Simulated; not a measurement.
# Sc4Mg4Ba2, PBE with spin-orbit coupling: a self-consistent calculation at fixed positions

Program: an electronic-structure code (development build), plane waves with its own PAW datasets. The cell is a known structure type with other elements put in, at an estimated volume. It was generated, and needn't be a real material.

## Input

Lengths are in Å, energies in eV and positions fractional. Keys for the starting density, mixing and convergence are left out.

```yaml
crystal:
  lattice:
    - [4.750459, 0.0, 0.0]
    - [0.0, 4.750459, 0.0]
    - [0.0, 0.0, 11.505612]
  atoms:
    - { symbol: Sc, position: [0.0, 0.5, 0.867] }
    - { symbol: Sc, position: [0.5, 0.0, 0.133] }
    - { symbol: Mg, position: [0.0, 0.0, 0.0] }
    - { symbol: Mg, position: [0.5, 0.5, 0.0] }
    - { symbol: Mg, position: [0.0, 0.5, 0.631] }
    - { symbol: Mg, position: [0.5, 0.0, 0.369] }
    - { symbol: Ba, position: [0.0, 0.5, 0.253] }
    - { symbol: Ba, position: [0.5, 0.0, 0.747] }
    - { symbol: Sc, position: [0.0, 0.0, 0.5] }
    - { symbol: Sc, position: [0.5, 0.5, 0.5] }
kpoints:
  mp_grid: { grid: [4, 4, 2], shift: [0.5, 0.5, 0.5] }
magnetization:
  noncollinear: true
  spin_orbit: true
scf:
  occupations: { method: cold, width: 0.1323 }
hamiltonian:
  pseudopotentials: { kind: paw_fr }
  xc: pbe
basis:
  ecutwfc: 420
```

## Result

- Free energy: -28142.5561 eV per cell, -2814.2556 eV per atom (its zero depends on the PAW datasets)
- Energy extrapolated to zero smearing: -28142.5603 eV per cell
- Valence electrons: 104
- k-points at the start of the run: 3
- Spin: spinor wavefunctions, with every site's spin moment under 0.01 μB

Electrons near each atom are the smooth valence density's integral over a sphere (radii in Å: Sc 1.40, Mg 1.40, Ba 1.40). The spheres may overlap, only waves up to 11 Å⁻¹ are summed, and the values aren't ionic charges.

| Atom | Electrons |
|---|---|
| Sc 1 | 9.57 |
| Sc 2 | 9.57 |
| Mg 3 | 9.11 |
| Mg 4 | 9.11 |
| Mg 5 | 9.22 |
| Mg 6 | 9.22 |
| Ba 7 | 7.43 |
| Ba 8 | 7.43 |
| Sc 9 | 9.55 |
| Sc 10 | 9.55 |

Long-wave Fourier components of the smooth valence density, as its integral over the cell times exp(-iG·r), in electrons:

| h k l | d, Å | Re | Im |
|---|---|---|---|
| 0 0 1 | 11.506 | -1.07 | 0.00 |
| 0 0 2 | 5.753 | 18.6 | 0.00 |
| 0 1 1 | 4.391 | 0.00 | -12.6 |
| 0 1 -1 | 4.391 | 0.00 | 12.6 |
| 1 0 1 | 4.391 | 0.00 | 12.6 |
| 1 0 -1 | 4.391 | 0.00 | -12.6 |
| 0 0 3 | 3.835 | 1.43 | 0.00 |
| 0 1 2 | 3.663 | 0.00 | 0.60 |
| 0 1 -2 | 3.663 | 0.00 | -0.60 |
| 1 0 2 | 3.663 | 0.00 | -0.60 |
| 1 0 -2 | 3.663 | 0.00 | 0.60 |
| 1 1 0 | 3.359 | -8.33 | 0.00 |
| 1 -1 0 | 3.359 | -8.33 | 0.00 |
| 1 1 1 | 3.224 | 2.64 | 0.00 |

A later search on this cell and these settings reached a state 1.3 meV per atom lower, so the state above isn't the ground state.
